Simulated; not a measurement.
# KYbSe2, r2SCAN: a self-consistent calculation at fixed positions

Program: an electronic-structure code (development build), plane waves with its own PAW datasets. The cell is a known structure type with other elements put in, then strained and with its atoms displaced. It was generated, and needn't be a real material.

## Input

Lengths are in Å, energies in eV and positions fractional. Keys for the starting density, mixing and convergence are left out.

```yaml
crystal:
  lattice:
    - [4.15602, 0.005629, -0.018769]
    - [-2.073135, 3.587789, 0.02589]
    - [-0.037694, -2.358756, 7.581578]
  atoms:
    - { symbol: K, position: [0.973991, 0.056162, 0.028509] }
    - { symbol: Yb, position: [0.466131, 0.033651, 0.493462] }
    - { symbol: Se, position: [0.189231, 0.454244, 0.710923] }
    - { symbol: Se, position: [0.831996, 0.589429, 0.282106] }
kpoints:
  mp_grid: { grid: [5, 5, 3], shift: [0.5, 0.5, 0.5] }
magnetization:
  spin_polarized: false
scf:
  occupations: { method: fermi_dirac, width: 0.1406 }
  lower_state_search: standard
hamiltonian:
  pseudopotentials: { kind: paw }
  xc: r2scan
basis:
  ecutwfc: 500
```

## Result

- Free energy: -26311.2927 eV per cell, -6577.8232 eV per atom (its zero depends on the PAW datasets)
- Energy extrapolated to zero smearing: -26311.1184 eV per cell
- Valence electrons: 65
- k-points at the start of the run: 38
- Spin: not polarised

Electrons near each atom are the smooth valence density's integral over a sphere (radii in Å: K 1.40, Yb 1.40, Se 1.40). The spheres may overlap, only waves up to 11 Å⁻¹ are summed, and the values aren't ionic charges.

| Atom | Electrons |
|---|---|
| K 1 | 7.88 |
| Yb 2 | 21.95 |
| Se 3 | 15.07 |
| Se 4 | 15.19 |

Long-wave Fourier components of the smooth valence density, as the integral over the cell of the density times exp(-iG·r), in electrons:

| h k l | d, Å | Re | Im |
|---|---|---|---|
| 0 0 1 | 7.592 | -21.0 | -2.47 |
| 0 0 2 | 3.796 | 1.40 | -1.58 |
| 1 -1 0 | 3.556 | -11.8 | -4.58 |
| 1 0 0 | 3.555 | -1.20 | -3.52 |
| 0 1 -1 | 3.542 | -16.4 | 4.20 |
| 1 0 -1 | 3.437 | -0.46 | 6.99 |
| 0 1 0 | 3.433 | 1.03 | -2.67 |
| 1 -1 1 | 3.414 | -1.90 | 7.64 |
| 1 -1 -1 | 3.056 | 41.0 | 10.5 |
| 1 0 1 | 3.039 | 38.3 | 3.27 |
| 0 1 -2 | 3.025 | 42.5 | -8.73 |
| 0 1 1 | 2.833 | 1.17 | -1.18 |
| 1 0 -2 | 2.829 | -11.5 | 0.27 |
| 1 -1 2 | 2.804 | 0.37 | -5.80 |

This state isn't known to be the ground state.
